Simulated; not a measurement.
# NbNi3, r2SCAN: a self-consistent calculation at fixed positions

Program: an electronic-structure code (development build), plane waves with its own PAW datasets. The cell is strained, with displaced atoms. It was generated, and needn't be a real material.

## Input

Lengths are in Å, energies in eV and positions fractional. Keys for the starting density, mixing and convergence are left out.

```yaml
crystal:
  lattice:
    - [0.026119, 3.655256, -0.020995]
    - [3.611106, 0.026119, -0.026349]
    - [1.845581, 1.862176, -3.733364]
  atoms:
    - { symbol: Nb, position: [0.003879, 0.983827, 0.952161] }
    - { symbol: Ni, position: [0.47675, 0.525951, 0.015506] }
    - { symbol: Ni, position: [0.712269, 0.203331, 0.51055] }
    - { symbol: Ni, position: [0.241901, 0.758448, 0.508115] }
kpoints:
  mp_grid: { grid: [6, 6, 5], shift: [0.5, 0.5, 0.0] }
magnetization:
  spin_polarized: false
scf:
  occupations: { method: fermi_dirac, width: 0.0474 }
  lower_state_search: "off"
hamiltonian:
  pseudopotentials: { kind: paw }
  xc: r2scan
basis:
  ecutwfc: 500
```

## Result

- Free energy: -22099.9668 eV per cell, -5524.9917 eV per atom (its zero depends on the PAW datasets)
- Energy extrapolated to zero smearing: -22099.9592 eV per cell
- Valence electrons: 67
- k-points at the start of the run: 90
- Spin: not polarised

Electrons near each atom are the smooth valence density's integral over a sphere (radii in Å: Nb 1.40, Ni 1.38). The spheres may overlap, only waves up to 11 Å⁻¹ are summed, and the values aren't ionic charges.

| Atom | Electrons |
|---|---|
| Nb 1 | 11.64 |
| Ni 2 | 18.09 |
| Ni 3 | 18.09 |
| Ni 4 | 18.10 |

Long-wave Fourier components of the smooth valence density, as the integral over the cell of the density times exp(-iG·r), in electrons:

| h k l | d, Å | Re | Im |
|---|---|---|---|
| 0 0 1 | 3.709 | -7.02 | 2.79 |
| 1 0 1 | 3.293 | -4.63 | 1.55 |
| 0 1 1 | 3.265 | -11.6 | 6.31 |
| 1 0 0 | 3.264 | -9.28 | -2.63 |
| 0 1 0 | 3.228 | -1.82 | 3.66 |
| 1 1 1 | 2.587 | -6.12 | -4.35 |
| 1 -1 0 | 2.550 | -7.54 | 2.51 |
| 1 1 2 | 2.140 | 35.2 | 3.39 |
| 1 1 0 | 2.104 | 35.2 | 5.61 |
| 1 -1 -1 | 2.104 | 35.3 | 4.47 |
| 1 -1 1 | 2.099 | 36.3 | 2.24 |
| 1 0 2 | 2.059 | -9.11 | 2.62 |
| 0 1 2 | 2.054 | -3.70 | 6.30 |
| 1 0 -1 | 2.037 | -4.62 | -3.35 |

This state isn't known to be the ground state. Spin polarisation was switched off, and a magnetic state may lie much lower.
